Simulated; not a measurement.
# EuCu4Pb3, PBE: a self-consistent calculation at fixed positions

Program: an electronic-structure code (development build), plane waves with its own PAW datasets. The cell is a known structure type with other elements put in, then strained and with its atoms displaced. It was generated, and needn't be a real material.

## Input

Lengths are in Å, energies in eV and positions fractional. Keys for the starting density, mixing and convergence are left out.

```yaml
crystal:
  lattice:
    - [4.540479, 0.000632, 0.019856]
    - [0.000632, 4.495953, 0.005743]
    - [0.036403, 0.01053, 8.301607]
  atoms:
    - { symbol: Eu, position: [0.989863, 0.009508, 0.520282] }
    - { symbol: Cu, position: [0.504181, 0.005888, 0.194222] }
    - { symbol: Cu, position: [0.003081, 0.501881, 0.189211] }
    - { symbol: Cu, position: [0.473029, 0.012173, 0.834871] }
    - { symbol: Cu, position: [0.975824, 0.510461, 0.821701] }
    - { symbol: Pb, position: [0.021467, 0.983246, 0.009009] }
    - { symbol: Pb, position: [0.525907, 0.500604, 0.338578] }
    - { symbol: Pb, position: [0.489434, 0.529006, 0.667693] }
kpoints:
  mp_grid: { grid: [4, 4, 2], shift: [0.5, 0.0, 0.5] }
magnetization:
  spin_polarized: false
scf:
  occupations: { method: fermi_dirac }
  lower_state_search: "off"
hamiltonian:
  pseudopotentials: { kind: paw }
  xc: pbe
basis:
  ecutwfc: 420
```

## Result

- Free energy: -70978.3269 eV per cell, -8872.2909 eV per atom (its zero depends on the PAW datasets)
- Energy extrapolated to zero smearing: -70977.8480 eV per cell
- Valence electrons: 135
- k-points at the start of the run: 16
- Spin: not polarised

Electrons near each atom are the smooth valence density's integral over a sphere (radii in Å: Eu 1.40, Cu 1.40, Pb 1.40). The spheres may overlap, only waves up to 11 Å⁻¹ are summed, and the values aren't ionic charges.

| Atom | Electrons |
|---|---|
| Eu 1 | 14.64 |
| Cu 2 | 18.55 |
| Cu 3 | 18.55 |
| Cu 4 | 18.53 |
| Cu 5 | 18.52 |
| Pb 6 | 12.22 |
| Pb 7 | 12.36 |
| Pb 8 | 12.32 |

Long-wave Fourier components of the smooth valence density, as its integral over the cell times exp(-iG·r), in electrons:

| h k l | d, Å | Re | Im |
|---|---|---|---|
| 0 0 1 | 8.301 | 14.7 | -0.43 |
| 1 0 0 | 4.540 | 2.40 | 0.24 |
| 0 1 0 | 4.496 | 2.36 | 1.64 |
| 0 0 2 | 4.151 | -30.3 | 1.46 |
| 1 0 1 | 3.998 | 8.74 | -1.30 |
| 1 0 -1 | 3.969 | 4.77 | -4.36 |
| 0 1 1 | 3.958 | 6.47 | 0.61 |
| 0 1 -1 | 3.949 | 9.66 | 0.43 |
| 1 1 0 | 3.195 | -25.9 | -3.72 |
| 1 -1 0 | 3.194 | -25.7 | -6.90 |
| 1 0 2 | 3.077 | 21.8 | -6.51 |
| 0 1 2 | 3.054 | 26.6 | -1.92 |
| 1 0 -2 | 3.050 | 23.7 | 4.54 |
| 0 1 -2 | 3.046 | 24.3 | 1.40 |

This state isn't known to be the ground state.
